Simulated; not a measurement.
# Ca2Mn2O6, r2SCAN: a self-consistent calculation at fixed positions

Program: an electronic-structure code (development build), plane waves with its own PAW datasets. The cell is a known structure type with other elements put in, at an estimated volume. It was generated, and needn't be a real material.

## Input

Lengths are in Å, energies in eV and positions fractional. Keys for the starting density, mixing and convergence are left out.

```yaml
crystal:
  lattice:
    - [3.898965, 3.898965, 0.0]
    - [0.0, 3.898965, 3.898965]
    - [3.898965, 0.0, 3.898965]
  atoms:
    - { symbol: Ca, position: [0.0, 0.0, 0.0] }
    - { symbol: Ca, position: [0.5, 0.5, 0.5] }
    - { symbol: Mn, position: [0.25, 0.25, 0.25], spin: 4.5 }
    - { symbol: Mn, position: [0.75, 0.75, 0.75], spin: -4.5 }
    - { symbol: O, position: [0.0, 0.5, 0.0] }
    - { symbol: O, position: [0.5, 0.0, 0.5] }
    - { symbol: O, position: [0.0, 0.0, 0.5] }
    - { symbol: O, position: [0.5, 0.5, 0.0] }
    - { symbol: O, position: [0.0, 0.5, 0.5] }
    - { symbol: O, position: [0.5, 0.0, 0.0] }
kpoints:
  mp_grid: { grid: [4, 4, 4], shift: [0.0, 0.0, 0.0] }
magnetization:
  spin_polarized: true
scf:
  occupations: { method: fermi_dirac, width: 0.0924 }
hamiltonian:
  pseudopotentials: { kind: paw }
  xc: r2scan
basis:
  ecutwfc: 500
```

## Result

- Free energy: -14871.8367 eV per cell, -1487.1837 eV per atom (its zero depends on the PAW datasets)
- Energy extrapolated to zero smearing: -14871.8294 eV per cell
- Valence electrons: 86
- k-points at the start of the run: 8
- Spin: collinear
- Total spin moment of the cell: about 0.0 μB

Electrons near each atom are the smooth valence density's integral over a sphere (radii in Å: Ca 1.40, Mn 1.40, O 0.95). The spheres may overlap, only waves up to 11 Å⁻¹ are summed, and the values aren't ionic charges. The spin moments are the program's own, from other spheres that don't overlap.

| Atom | Electrons | Spin moment, μB |
|---|---|---|
| Ca 1 | 8.28 | 0.00 |
| Ca 2 | 8.28 | 0.00 |
| Mn 3 | 15.24 | 2.52 |
| Mn 4 | 15.24 | -2.52 |
| O 5 | 5.69 | 0.00 |
| O 6 | 5.69 | 0.00 |
| O 7 | 5.69 | 0.00 |
| O 8 | 5.69 | 0.00 |
| O 9 | 5.69 | 0.00 |
| O 10 | 5.69 | 0.00 |

Long-wave Fourier components of the smooth valence density, as its integral over the cell times exp(-iG·r), in electrons:

| h k l | d, Å | Re | Im |
|---|---|---|---|
| 1 0 1 | 3.899 | -19.9 | 0.00 |
| 1 1 0 | 3.899 | -19.9 | 0.00 |
| 0 1 1 | 3.899 | -19.9 | 0.00 |
| 0 1 -1 | 2.757 | 21.0 | 0.00 |
| 1 0 -1 | 2.757 | 21.0 | 0.00 |
| 1 1 2 | 2.757 | 21.0 | 0.00 |
| 1 2 1 | 2.757 | 21.0 | 0.00 |
| 1 -1 0 | 2.757 | 21.0 | 0.00 |
| 2 1 1 | 2.757 | 21.0 | 0.00 |
| 0 2 0 | 2.251 | 12.9 | 0.00 |
| 0 0 2 | 2.251 | 12.9 | 0.00 |
| 2 0 0 | 2.251 | 12.9 | 0.00 |
| 2 2 2 | 2.251 | 12.9 | 0.00 |
| 2 0 2 | 1.950 | 38.7 | 0.00 |

This state isn't known to be the ground state.
